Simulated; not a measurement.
# Ir6Ga5B2, a composed functional: a self-consistent calculation at fixed positions

Program: an electronic-structure code (development build), plane waves with its own PAW datasets. The cell is a known structure type with other elements put in, at an estimated volume. It was generated, and needn't be a real material.

## Input

Lengths are in Å, energies in eV and positions fractional. Keys for the starting density, mixing and convergence are left out.

```yaml
crystal:
  lattice:
    - [6.14862, 0.0, 0.0]
    - [-3.07431, 5.324864, 0.0]
    - [0.0, 0.0, 5.217608]
  atoms:
    - { symbol: Ir, position: [0.2551, 0.0, 0.2545] }
    - { symbol: Ir, position: [0.7449, 0.7449, 0.7455] }
    - { symbol: Ir, position: [0.0, 0.2551, 0.2545] }
    - { symbol: Ir, position: [0.2551, 0.0, 0.7455] }
    - { symbol: Ir, position: [0.7449, 0.7449, 0.2545] }
    - { symbol: Ir, position: [0.0, 0.2551, 0.7455] }
    - { symbol: Ga, position: [0.3333, 0.6667, 0.5] }
    - { symbol: Ga, position: [0.6667, 0.3333, 0.5] }
    - { symbol: Ga, position: [0.0, 0.5968, 0.0] }
    - { symbol: Ga, position: [0.5968, 0.0, 0.0] }
    - { symbol: Ga, position: [0.4032, 0.4032, 0.0] }
    - { symbol: B, position: [0.0, 0.0, 0.0] }
    - { symbol: B, position: [0.0, 0.0, 0.5] }
kpoints:
  mp_grid: { grid: [4, 4, 4], shift: [0.0, 0.0, 0.5] }
magnetization:
  spin_polarized: false
scf:
  occupations: { method: fermi_dirac }
  lower_state_search: "off"
hamiltonian:
  pseudopotentials: { kind: paw }
  xc: { exchange: r2scan, correlation: pbesol }
basis:
  ecutwfc: 500
```

## Result

- Free energy: -91064.8783 eV per cell, -7004.9906 eV per atom (its zero depends on the PAW datasets)
- Energy extrapolated to zero smearing: -91064.7942 eV per cell
- Valence electrons: 173
- k-points at the start of the run: 14
- Spin: not polarised

Electrons near each atom are the smooth valence density's integral over a sphere (radii in Å: Ir 1.40, Ga 1.40, B 1.15). The spheres may overlap, only waves up to 11 Å⁻¹ are summed, and the values aren't ionic charges.

| Atom | Electrons |
|---|---|
| Ir 1 | 16.71 |
| Ir 2 | 16.71 |
| Ir 3 | 16.71 |
| Ir 4 | 16.71 |
| Ir 5 | 16.71 |
| Ir 6 | 16.71 |
| Ga 7 | 12.14 |
| Ga 8 | 12.14 |
| Ga 9 | 12.57 |
| Ga 10 | 12.57 |
| Ga 11 | 12.57 |
| B 12 | 4.10 |
| B 13 | 4.22 |

Long-wave Fourier components of the smooth valence density, as its integral over the cell times exp(-iG·r), in electrons:

| h k l | d, Å | Re | Im |
|---|---|---|---|
| 0 1 0 | 5.325 | 12.6 | 0.00 |
| 1 0 0 | 5.325 | 12.6 | 0.00 |
| 1 -1 0 | 5.325 | 12.6 | 0.00 |
| 0 0 1 | 5.218 | 8.84 | 0.00 |
| 0 1 1 | 3.727 | 2.96 | 0.00 |
| 0 1 -1 | 3.727 | 2.96 | 0.00 |
| 1 0 1 | 3.727 | 2.96 | 0.00 |
| 1 0 -1 | 3.727 | 2.96 | 0.00 |
| 1 -1 1 | 3.727 | 2.97 | 0.00 |
| 1 -1 -1 | 3.727 | 2.97 | 0.00 |
| 1 1 0 | 3.074 | -12.4 | -23.1 |
| 1 -2 0 | 3.074 | -12.4 | -23.1 |
| 2 -1 0 | 3.074 | -12.4 | 23.1 |
| 0 2 0 | 2.662 | -9.31 | 0.00 |

This state isn't known to be the ground state.
